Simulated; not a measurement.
# Ag6Ti2, PBE: a self-consistent calculation at fixed positions

Program: an electronic-structure code (development build), plane waves with its own PAW datasets. The cell is a known structure type with other elements put in, at an estimated volume. It was generated, and needn't be a real material.

## Input

Lengths are in Å, energies in eV and positions fractional. Keys for the starting density, mixing and convergence are left out.

```yaml
crystal:
  lattice:
    - [4.1461933, 0.0, 4.1461933]
    - [0.0, 4.1461933, 0.0]
    - [4.1461933, 0.0, -4.1461933]
  atoms:
    - { symbol: Ag, position: [0.25, 0.5, 0.75] }
    - { symbol: Ag, position: [0.75, 0.5, 0.25] }
    - { symbol: Ag, position: [0.0, 0.0, 0.5] }
    - { symbol: Ag, position: [0.5, 0.0, 0.0] }
    - { symbol: Ag, position: [0.25, 0.5, 0.25] }
    - { symbol: Ag, position: [0.75, 0.5, 0.75] }
    - { symbol: Ti, position: [0.0, 0.0, 0.0] }
    - { symbol: Ti, position: [0.5, 0.0, 0.5] }
kpoints:
  mp_grid: { grid: [3, 4, 3], shift: [0.5, 0.0, 0.5] }
magnetization:
  spin_polarized: true
  magnetic_field: -18.33
scf:
  occupations: { method: cold, width: 0.0986 }
hamiltonian:
  pseudopotentials: { kind: paw }
  xc: pbe
basis:
  ecutwfc: 420
```

## Result

- Free energy: -50541.0048 eV per cell, -6317.6256 eV per atom (its zero depends on the PAW datasets)
- Energy extrapolated to zero smearing: -50541.0071 eV per cell
- Valence electrons: 138
- k-points at the start of the run: 19 (the crystal's symmetry wasn't imposed)
- Spin: collinear
- Total spin moment of the cell: about -5.0 μB

Electrons near each atom are the smooth valence density's integral over a sphere (radii in Å: Ag 1.40, Ti 1.40). The spheres may overlap, only waves up to 11 Å⁻¹ are summed, and the values aren't ionic charges. The spin moments are the program's own, from other spheres that don't overlap.

| Atom | Electrons | Spin moment, μB |
|---|---|---|
| Ag 1 | 18.13 | -0.14 |
| Ag 2 | 18.13 | -0.14 |
| Ag 3 | 18.13 | -0.14 |
| Ag 4 | 18.13 | -0.14 |
| Ag 5 | 18.13 | -0.14 |
| Ag 6 | 18.13 | -0.14 |
| Ti 7 | 10.66 | -1.54 |
| Ti 8 | 10.66 | -1.54 |

Long-wave Fourier components of the smooth valence density, as its integral over the cell times exp(-iG·r), in electrons:

| h k l | d, Å | Re | Im |
|---|---|---|---|
| 0 1 0 | 4.146 | -12.4 | 0.00 |
| 1 0 1 | 4.146 | -12.4 | 0.00 |
| 1 0 -1 | 4.146 | -12.4 | 0.00 |
| 0 0 2 | 2.932 | -10.6 | 0.00 |
| 1 1 1 | 2.932 | -10.6 | 0.00 |
| 1 1 -1 | 2.932 | -10.6 | 0.00 |
| 1 -1 1 | 2.932 | -10.6 | 0.00 |
| 1 -1 -1 | 2.932 | -10.6 | 0.00 |
| 2 0 0 | 2.932 | -10.6 | 0.00 |
| 0 1 2 | 2.394 | 73.8 | 0.00 |
| 0 1 -2 | 2.394 | 73.8 | 0.00 |
| 2 1 0 | 2.394 | 73.8 | 0.00 |
| 2 -1 0 | 2.394 | 73.8 | 0.00 |
| 0 2 0 | 2.073 | 62.7 | 0.00 |

This state isn't known to be the ground state.
